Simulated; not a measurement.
# Ag2Ga2Se3, a composed functional: a self-consistent calculation at fixed positions

Program: an electronic-structure code (development build), plane waves with its own PAW datasets. The cell is a crystal's, with a point defect. It was generated, and needn't be a real material.

## Input

Lengths are in Å, energies in eV and positions fractional. Keys for the starting density, mixing and convergence are left out.

```yaml
crystal:
  lattice:
    - [0.029029, 5.932888, -0.050714]
    - [5.971173, 0.029029, 0.016015]
    - [2.985557, 3.027013, -5.428281]
  atoms:
    - { symbol: Ag, position: [0.013682, 0.01724, 0.993362] }
    - { symbol: Ag, position: [0.738011, 0.242418, 0.51334] }
    - { symbol: Ga, position: [0.4983, 0.493549, 0.004708] }
    - { symbol: Ga, position: [0.243368, 0.748324, 0.505034] }
    - { symbol: Se, position: [0.383604, 0.426994, 0.738196] }
    - { symbol: Se, position: [0.594417, 0.11982, 0.25321] }
    - { symbol: Se, position: [0.162933, 0.624751, 0.249173] }
kpoints:
  mp_grid: { grid: [2, 2, 2], shift: [0, 0, 0] }
magnetization:
  spin_polarized: false
scf:
  occupations: { method: gaussian, width: 0.1865 }
hamiltonian:
  pseudopotentials: { kind: paw }
  xc: { preset: r2scan0, exx: 0.271 }
total_charge: 1
basis:
  ecutwfc: 500
```

## Result

The hybrid ran on the mesh above. Its free energy and density were then corrected to a 4×4×4 mesh, by adding the change that an r2SCAN run showed between the two meshes.

- Free energy: -39224.7719 eV per cell, -5603.5388 eV per atom (its zero depends on the PAW datasets)
- Valence electrons: 111
- k-points at the start of the run: 8
- Spin: not polarised

Electrons near each atom are the smooth valence density's integral over a sphere (radii in Å: Ag 1.40, Ga 1.40, Se 1.40). The spheres may overlap, only waves up to 11 Å⁻¹ are summed, and the values aren't ionic charges.

| Atom | Electrons |
|---|---|
| Ag 1 | 17.96 |
| Ag 2 | 17.96 |
| Ga 3 | 11.89 |
| Ga 4 | 11.92 |
| Se 5 | 15.13 |
| Se 6 | 15.07 |
| Se 7 | 15.06 |

Long-wave Fourier components of the smooth valence density, as its integral over the cell times exp(-iG·r), in electrons:

| h k l | d, Å | Re | Im |
|---|---|---|---|
| 0 0 1 | 5.410 | -1.21 | -12.0 |
| 0 1 0 | 5.240 | -6.33 | -13.3 |
| 1 0 1 | 5.239 | 11.2 | -11.3 |
| 0 1 1 | 5.216 | 12.7 | -8.00 |
| 1 0 0 | 5.165 | -10.2 | -9.70 |
| 1 1 1 | 4.229 | 12.8 | 0.69 |
| 1 -1 0 | 4.188 | -12.9 | 3.78 |
| 1 1 2 | 3.345 | 42.9 | -36.4 |
| 1 -1 1 | 3.337 | 43.2 | 33.3 |
| 1 1 0 | 3.319 | 50.0 | 33.2 |
| 1 -1 -1 | 3.286 | 47.1 | -31.8 |
| 1 0 2 | 3.106 | 15.0 | 15.6 |
| 0 1 -1 | 3.095 | -2.16 | 11.9 |
| 0 1 2 | 3.080 | 12.1 | 2.50 |

This state isn't known to be the ground state.
